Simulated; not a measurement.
# Si2Ti, a composed functional: a self-consistent calculation at fixed positions

Program: an electronic-structure code (development build), plane waves with its own PAW datasets. The cell is a known structure type with other elements put in, at an estimated volume. It was generated, and needn't be a real material.

## Input

Lengths are in Å, energies in eV and positions fractional. Keys for the starting density, mixing and convergence are left out.

```yaml
crystal:
  lattice:
    - [2.15134204, 3.72622976, 0.0]
    - [-2.15134204, 3.72622976, 0.0]
    - [0.0, 0.0, 2.54034326]
  atoms:
    - { symbol: Si, position: [0.3333, 0.3334, 0.5] }
    - { symbol: Si, position: [0.6666, 0.6667, 0.5] }
    - { symbol: Ti, position: [0.0, 0.0, 0.0], spin: 1.0 }
kpoints:
  mp_grid: { grid: [3, 3, 4], shift: [0, 0, 0] }
magnetization:
  spin_polarized: true
scf:
  occupations: { method: cold, width: 0.1835 }
hamiltonian:
  pseudopotentials: { kind: paw }
  xc: { exchange: pbe, correlation: pbe, exx: { coeff: 0.235 } }
basis:
  ecutwfc: 420
```

## Result

The hybrid ran on the mesh above. Its density was then corrected to a 5×5×7 mesh, by adding the change that a PBE run showed between the two meshes.

- Free energy: -3772.7113 eV per cell, -1257.5704 eV per atom (its zero depends on the PAW datasets)
- Energy extrapolated to zero smearing: -3772.7104 eV per cell
- Valence electrons: 20
- k-points at the start of the run: 12
- Spin: collinear
- Total spin moment of the cell: about 0.1 μB

Electrons near each atom are the smooth valence density's integral over a sphere (radii in Å: Si 1.40, Ti 1.40). The spheres may overlap, only waves up to 11 Å⁻¹ are summed, and the values aren't ionic charges. The spin moments are the program's own, from other spheres that don't overlap.

| Atom | Electrons | Spin moment, μB |
|---|---|---|
| Si 1 | 3.73 | 0.02 |
| Si 2 | 3.73 | 0.02 |
| Ti 3 | 11.23 | 0.04 |

Long-wave Fourier components of the smooth valence density, as its integral over the cell times exp(-iG·r), in electrons:

| h k l | d, Å | Re | Im |
|---|---|---|---|
| 0 1 0 | 3.726 | 6.79 | 0.00 |
| 1 0 0 | 3.726 | 6.79 | 0.00 |
| 1 1 0 | 3.726 | 6.79 | 0.00 |
| 0 0 1 | 2.540 | 5.01 | 0.00 |
| 1 -1 0 | 2.151 | 5.55 | 0.00 |
| 1 2 0 | 2.151 | 5.56 | 0.00 |
| 2 1 0 | 2.151 | 5.56 | 0.00 |
| 0 1 1 | 2.099 | 5.10 | 0.00 |
| 0 1 -1 | 2.099 | 5.10 | 0.00 |
| 1 0 1 | 2.099 | 5.10 | 0.00 |
| 1 0 -1 | 2.099 | 5.10 | 0.00 |
| 1 1 1 | 2.099 | 5.09 | 0.00 |
| 1 1 -1 | 2.099 | 5.09 | 0.00 |
| 0 2 0 | 1.863 | 4.45 | 0.00 |

This state isn't known to be the ground state.
